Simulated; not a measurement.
# S2O8Mn2, a composed functional: a self-consistent calculation at fixed positions

Program: an electronic-structure code (development build), plane waves with its own PAW datasets. The cell matches entry 1538523 of the Crystallography Open Database, at 0.988 times its volume per atom.

## Input

Lengths are in Å, energies in eV and positions fractional. Keys for the starting density, mixing and convergence are left out.

```yaml
crystal:
  lattice:
    - [2.623253, 4.007346, 0.0]
    - [2.623253, -4.007346, 0.0]
    - [0.0, 0.0, -6.821353]
  atoms:
    - { symbol: S, position: [0.35, 0.65, 0.75] }
    - { symbol: S, position: [0.65, 0.35, 0.25] }
    - { symbol: O, position: [0.25, 0.75, 0.942] }
    - { symbol: O, position: [0.75, 0.25, 0.442] }
    - { symbol: O, position: [0.75, 0.25, 0.058] }
    - { symbol: O, position: [0.25, 0.75, 0.558] }
    - { symbol: Mn, position: [0.0, 0.0, 0.0] }
    - { symbol: Mn, position: [0.0, 0.0, 0.5] }
    - { symbol: O, position: [0.719, 0.781, 0.75] }
    - { symbol: O, position: [0.281, 0.219, 0.25] }
    - { symbol: O, position: [0.781, 0.719, 0.25] }
    - { symbol: O, position: [0.219, 0.281, 0.75] }
kpoints:
  mp_grid: { grid: [4, 4, 3], shift: [0.0, 0.0, 0.0] }
magnetization:
  spin_polarized: false
scf:
  occupations: { method: fermi_dirac, width: 0.1329 }
  lower_state_search: "off"
hamiltonian:
  pseudopotentials: { kind: paw }
  xc: { exchange: { b88: 0.86, rpbe: 0.14 }, correlation: pbesol }
basis:
  ecutwfc: 420
```

## Result

- Free energy: -14186.7845 eV per cell, -1182.2320 eV per atom (its zero depends on the PAW datasets)
- Energy extrapolated to zero smearing: -14186.4406 eV per cell
- Valence electrons: 90
- k-points at the start of the run: 14
- Spin: not polarised

Electrons near each atom are the smooth valence density's integral over a sphere (radii in Å: S 1.32, O 0.95, Mn 1.40). The spheres may overlap, only waves up to 11 Å⁻¹ are summed, and the values aren't ionic charges.

| Atom | Electrons |
|---|---|
| S 1 | 8.37 |
| S 2 | 8.37 |
| O 3 | 5.84 |
| O 4 | 5.84 |
| O 5 | 5.84 |
| O 6 | 5.84 |
| Mn 7 | 14.40 |
| Mn 8 | 14.40 |
| O 9 | 5.76 |
| O 10 | 5.76 |
| O 11 | 5.76 |
| O 12 | 5.76 |

Long-wave Fourier components of the smooth valence density, as its integral over the cell times exp(-iG·r), in electrons:

| h k l | d, Å | Re | Im |
|---|---|---|---|
| 0 1 0 | 4.390 | 20.3 | 0.00 |
| 1 0 0 | 4.390 | 20.3 | 0.00 |
| 1 -1 0 | 4.007 | 20.0 | 0.00 |
| 0 1 1 | 3.691 | -11.9 | 0.00 |
| 0 1 -1 | 3.691 | 11.9 | 0.00 |
| 1 0 1 | 3.691 | 11.9 | 0.00 |
| 1 0 -1 | 3.691 | -11.9 | 0.00 |
| 1 -1 1 | 3.455 | -12.4 | 0.00 |
| 1 -1 -1 | 3.455 | 12.4 | 0.00 |
| 0 0 2 | 3.411 | 11.9 | 0.00 |
| 0 1 2 | 2.693 | 21.5 | 0.00 |
| 0 1 -2 | 2.693 | 21.5 | 0.00 |
| 1 0 2 | 2.693 | 21.5 | 0.00 |
| 1 0 -2 | 2.693 | 21.5 | 0.00 |

This state isn't known to be the ground state.
